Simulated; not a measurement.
# Lu3Si7Fe2, a composed functional: a self-consistent calculation at fixed positions

Program: an electronic-structure code (development build), plane waves with its own PAW datasets. The cell is a known structure type with other elements put in, then strained and with its atoms displaced. It was generated, and needn't be a real material.

## Input

Lengths are in Å, energies in eV and positions fractional. Keys for the starting density, mixing and convergence are left out.

```yaml
crystal:
  lattice:
    - [4.033628, -0.053579, 0.033914]
    - [2.179196, -12.211807, 0.007175]
    - [-0.033981, -0.003234, -4.039836]
  atoms:
    - { symbol: Lu, position: [0.986706, 0.997527, 0.484098] }
    - { symbol: Si, position: [0.221906, 0.545577, 0.495148] }
    - { symbol: Si, position: [0.750455, 0.45315, 0.50792] }
    - { symbol: Si, position: [0.482427, 0.003251, 0.001405] }
    - { symbol: Si, position: [0.097681, 0.827349, 0.001414] }
    - { symbol: Si, position: [0.913681, 0.173539, 0.993108] }
    - { symbol: Fe, position: [0.130515, 0.744437, 0.508123] }
    - { symbol: Fe, position: [0.856733, 0.25532, 0.506812] }
    - { symbol: Lu, position: [0.317416, 0.367756, 0.990613] }
    - { symbol: Lu, position: [0.69078, 0.634342, 0.003284] }
    - { symbol: Si, position: [0.419055, 0.173465, 0.488687] }
    - { symbol: Si, position: [0.579009, 0.827654, 0.504592] }
kpoints:
  mp_grid: { grid: [5, 2, 5], shift: [0.0, 0.0, 0.0] }
magnetization:
  spin_polarized: false
scf:
  occupations: { method: gaussian, width: 0.0169 }
  lower_state_search: "off"
hamiltonian:
  pseudopotentials: { kind: paw }
  xc:
    exchange: { pbe: { weight: 1.0, kappa: 1.009, mu: 0.1556 } }
    correlation: pbesol
basis:
  ecutwfc: 420
```

## Result

- Free energy: -57307.7879 eV per cell, -4775.6490 eV per atom (its zero depends on the PAW datasets)
- Energy extrapolated to zero smearing: -57307.7872 eV per cell
- Valence electrons: 135
- k-points at the start of the run: 26
- Spin: not polarised

Electrons near each atom are the smooth valence density's integral over a sphere (radii in Å: Lu 1.40, Si 1.40, Fe 1.40). The spheres may overlap, only waves up to 11 Å⁻¹ are summed, and the values aren't ionic charges.

| Atom | Electrons |
|---|---|
| Lu 1 | 23.14 |
| Si 2 | 3.65 |
| Si 3 | 3.65 |
| Si 4 | 3.29 |
| Si 5 | 3.57 |
| Si 6 | 3.57 |
| Fe 7 | 16.37 |
| Fe 8 | 16.40 |
| Lu 9 | 22.88 |
| Lu 10 | 22.87 |
| Si 11 | 3.57 |
| Si 12 | 3.56 |

Long-wave Fourier components of the smooth valence density, as its integral over the cell times exp(-iG·r), in electrons:

| h k l | d, Å | Re | Im |
|---|---|---|---|
| 0 1 0 | 12.182 | -5.80 | 0.47 |
| 0 2 0 | 6.091 | -10.3 | 0.68 |
| 0 3 0 | 4.061 | 46.4 | 0.23 |
| 0 0 1 | 4.039 | -8.72 | 0.03 |
| 1 1 0 | 3.995 | 21.4 | 3.08 |
| 1 0 0 | 3.961 | 19.9 | 2.43 |
| 0 1 1 | 3.836 | -38.1 | -2.69 |
| 0 1 -1 | 3.832 | -40.2 | 2.44 |
| 1 2 0 | 3.650 | 34.4 | -0.26 |
| 1 -1 0 | 3.574 | 31.6 | -0.48 |
| 0 2 1 | 3.369 | -0.05 | -3.64 |
| 0 2 -1 | 3.363 | 2.97 | 2.46 |
| 1 3 0 | 3.148 | -28.4 | 3.21 |
| 1 -2 0 | 3.067 | -26.9 | 0.79 |

This state isn't known to be the ground state.
